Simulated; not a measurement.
# Pt4Na2, revPBE: a self-consistent calculation at fixed positions

Program: an electronic-structure code (development build), plane waves with its own PAW datasets. The cell is strained, with displaced atoms. It was generated, and needn't be a real material.

## Input

Lengths are in Å, energies in eV and positions fractional. Keys for the starting density, mixing and convergence are left out.

```yaml
crystal:
  lattice:
    - [0.066472, 3.458414, 3.666769]
    - [3.796625, 0.015034, 3.718207]
    - [3.884107, 3.597335, -0.072449]
  atoms:
    - { symbol: Pt, position: [0.429335, 0.535419, 0.518419] }
    - { symbol: Pt, position: [0.002658, 0.492642, 0.492075] }
    - { symbol: Pt, position: [0.499063, 0.550976, 0.936417] }
    - { symbol: Pt, position: [0.511535, 0.024757, 0.51741] }
    - { symbol: Na, position: [0.08111, 0.139743, 0.115657] }
    - { symbol: Na, position: [0.8682, 0.89966, 0.842563] }
kpoints:
  mp_grid: { grid: [4, 4, 4], shift: [0.0, 0.5, 0.5] }
magnetization:
  spin_polarized: false
scf:
  occupations: { method: fermi_dirac }
  lower_state_search: "off"
hamiltonian:
  pseudopotentials: { kind: paw }
  xc: revpbe
basis:
  ecutwfc: 420
```

## Result

- Free energy: -53107.8340 eV per cell, -8851.3057 eV per atom (its zero depends on the PAW datasets)
- Energy extrapolated to zero smearing: -53107.7850 eV per cell
- Valence electrons: 90
- k-points at the start of the run: 32
- Spin: not polarised

Electrons near each atom are the smooth valence density's integral over a sphere (radii in Å: Pt 1.40, Na 1.40). The spheres may overlap, only waves up to 11 Å⁻¹ are summed, and the values aren't ionic charges.

| Atom | Electrons |
|---|---|
| Pt 1 | 17.35 |
| Pt 2 | 17.37 |
| Pt 3 | 17.31 |
| Pt 4 | 17.37 |
| Na 5 | 8.48 |
| Na 6 | 8.53 |

Long-wave Fourier components of the smooth valence density, as its integral over the cell times exp(-iG·r), in electrons:

| h k l | d, Å | Re | Im |
|---|---|---|---|
| 0 0 1 | 4.366 | -19.1 | 9.19 |
| 1 1 1 | 4.250 | 17.2 | -5.41 |
| 0 1 0 | 4.229 | -15.8 | 3.25 |
| 1 0 0 | 4.145 | -14.3 | -3.30 |
| 0 1 1 | 3.804 | -0.91 | -0.70 |
| 1 1 0 | 3.727 | 1.53 | 1.46 |
| 1 0 1 | 3.517 | 0.75 | -3.36 |
| 1 0 -1 | 2.668 | 11.6 | 10.2 |
| 1 2 1 | 2.656 | -13.2 | -5.15 |
| 1 1 2 | 2.638 | -12.0 | 3.59 |
| 0 1 -1 | 2.602 | 14.1 | 2.50 |
| 1 -1 0 | 2.530 | 9.25 | 11.7 |
| 2 1 1 | 2.515 | -11.8 | 4.12 |
| 0 1 2 | 2.311 | -23.9 | -5.62 |

This state isn't known to be the ground state.
